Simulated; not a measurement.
# Sc4Pt6Si4, a composed functional: a self-consistent calculation at fixed positions

Program: an electronic-structure code (development build), plane waves with its own PAW datasets. The cell is strained, with displaced atoms. It was generated, and needn't be a real material.

## Input

Lengths are in Å, energies in eV and positions fractional. Keys for the starting density, mixing and convergence are left out.

```yaml
crystal:
  lattice:
    - [6.486646, 0.005399, 0.013817]
    - [0.007381, 8.878976, -0.028661]
    - [0.008776, -0.013314, 4.155913]
  atoms:
    - { symbol: Sc, position: [0.390815, 0.17084, 0.008973] }
    - { symbol: Sc, position: [0.608762, 0.826239, 0.992077] }
    - { symbol: Sc, position: [0.895895, 0.33229, 0.000431] }
    - { symbol: Sc, position: [0.106724, 0.672319, 0.001384] }
    - { symbol: Pt, position: [0.197254, 0.414041, 0.50131] }
    - { symbol: Pt, position: [0.816928, 0.584128, 0.493189] }
    - { symbol: Pt, position: [0.68924, 0.085836, 0.503099] }
    - { symbol: Pt, position: [0.305436, 0.917156, 0.504425] }
    - { symbol: Pt, position: [0.00493, 0.999569, 0.002397] }
    - { symbol: Pt, position: [0.502929, 0.50288, 0.997176] }
    - { symbol: Si, position: [0.077691, 0.14423, 0.503159] }
    - { symbol: Si, position: [0.921625, 0.849205, 0.503941] }
    - { symbol: Si, position: [0.574537, 0.353512, 0.501261] }
    - { symbol: Si, position: [0.429116, 0.64666, 0.500195] }
kpoints:
  mp_grid: { grid: [3, 2, 4], shift: [0.0, 0.0, 0.0] }
magnetization:
  spin_polarized: false
scf:
  occupations: { method: fermi_dirac }
  lower_state_search: "off"
hamiltonian:
  pseudopotentials: { kind: paw }
  xc: { exchange: r2scan, correlation: pbe }
basis:
  ecutwfc: 500
```

## Result

- Free energy: -86344.1441 eV per cell, -6167.4389 eV per atom (its zero depends on the PAW datasets)
- Energy extrapolated to zero smearing: -86344.0982 eV per cell
- Valence electrons: 168
- k-points at the start of the run: 14
- Spin: not polarised

Electrons near each atom are the smooth valence density's integral over a sphere (radii in Å: Sc 1.40, Pt 1.40, Si 1.40). The spheres may overlap, only waves up to 11 Å⁻¹ are summed, and the values aren't ionic charges.

| Atom | Electrons |
|---|---|
| Sc 1 | 9.41 |
| Sc 2 | 9.41 |
| Sc 3 | 9.39 |
| Sc 4 | 9.42 |
| Pt 5 | 17.10 |
| Pt 6 | 17.10 |
| Pt 7 | 17.06 |
| Pt 8 | 17.09 |
| Pt 9 | 17.20 |
| Pt 10 | 17.22 |
| Si 11 | 3.78 |
| Si 12 | 3.75 |
| Si 13 | 3.77 |
| Si 14 | 3.75 |

Long-wave Fourier components of the smooth valence density, as its integral over the cell times exp(-iG·r), in electrons:

| h k l | d, Å | Re | Im |
|---|---|---|---|
| 0 1 0 | 8.879 | -0.20 | 0.23 |
| 1 0 0 | 6.487 | 0.48 | -0.99 |
| 1 1 0 | 5.242 | 3.29 | -0.28 |
| 1 -1 0 | 5.234 | 4.33 | -1.60 |
| 0 2 0 | 4.439 | 35.4 | -0.52 |
| 0 0 1 | 4.156 | -4.20 | 0.18 |
| 0 1 -1 | 3.773 | 0.14 | 0.21 |
| 0 1 1 | 3.755 | -0.62 | 1.30 |
| 1 2 0 | 3.666 | 23.6 | -0.11 |
| 1 -2 0 | 3.661 | -23.2 | -0.94 |
| 1 0 1 | 3.506 | 0.17 | -0.52 |
| 1 0 -1 | 3.493 | -0.14 | 1.05 |
| 1 -1 1 | 3.266 | 24.3 | -0.10 |
| 1 1 -1 | 3.257 | 25.2 | -2.20 |

This state isn't known to be the ground state.
